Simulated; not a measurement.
# Se4O2, a composed functional: a self-consistent calculation at fixed positions

Program: an electronic-structure code (development build), plane waves with its own PAW datasets. The cell is a known structure type with other elements put in, at an estimated volume. It was generated, and needn't be a real material.

## Input

Lengths are in Å, energies in eV and positions fractional. Keys for the starting density, mixing and convergence are left out.

```yaml
crystal:
  lattice:
    - [3.667719, 0.0, 0.0]
    - [0.0, 3.667719, 0.0]
    - [0.0, 0.0, 7.493932]
  atoms:
    - { symbol: Se, position: [0.0, 0.0, 0.0] }
    - { symbol: Se, position: [0.5, 0.5, 0.0] }
    - { symbol: Se, position: [0.5, 0.0, 0.63] }
    - { symbol: Se, position: [0.0, 0.5, 0.37] }
    - { symbol: O, position: [0.5, 0.0, 0.27] }
    - { symbol: O, position: [0.0, 0.5, 0.73] }
kpoints:
  mp_grid: { grid: [3, 3, 2], shift: [0, 0, 0] }
magnetization:
  spin_polarized: false
scf:
  occupations: { method: fermi_dirac }
hamiltonian:
  pseudopotentials: { kind: paw }
  xc:
    exchange: pbe
    correlation: pbe
    exx: { coeff: 0.231, omega: 0.208 }
basis:
  ecutwfc: 420
```

## Result

The hybrid ran on the mesh above. Its free energy and density were then corrected to a 5×5×3 mesh, by adding the change that a PBE run showed between the two meshes.

- Free energy: -23001.9046 eV per cell, -3833.6508 eV per atom (its zero depends on the PAW datasets)
- Valence electrons: 76
- k-points at the start of the run: 6
- Spin: not polarised

Electrons near each atom are the smooth valence density's integral over a sphere (radii in Å: Se 1.40, O 0.95). The spheres may overlap, only waves up to 11 Å⁻¹ are summed, and the values aren't ionic charges.

| Atom | Electrons |
|---|---|
| Se 1 | 14.84 |
| Se 2 | 14.84 |
| Se 3 | 14.36 |
| Se 4 | 14.36 |
| O 5 | 5.33 |
| O 6 | 5.33 |

Long-wave Fourier components of the smooth valence density, as its integral over the cell times exp(-iG·r), in electrons:

| h k l | d, Å | Re | Im |
|---|---|---|---|
| 0 0 1 | 7.494 | 7.87 | 0.00 |
| 0 0 2 | 3.747 | 13.1 | 0.00 |
| 0 1 1 | 3.294 | 0.00 | 7.27 |
| 0 1 -1 | 3.294 | 0.00 | -7.27 |
| 1 0 1 | 3.294 | 0.00 | -7.27 |
| 1 0 -1 | 3.294 | 0.00 | 7.27 |
| 0 1 2 | 2.621 | 0.00 | -17.4 |
| 0 1 -2 | 2.621 | 0.00 | 17.4 |
| 1 0 2 | 2.621 | 0.00 | 17.4 |
| 1 0 -2 | 2.621 | 0.00 | -17.4 |
| 1 1 0 | 2.594 | -7.81 | 0.00 |
| 1 -1 0 | 2.594 | -7.81 | 0.00 |
| 0 0 3 | 2.498 | 36.1 | 0.00 |
| 1 1 1 | 2.451 | 32.2 | 0.00 |

This state isn't known to be the ground state.
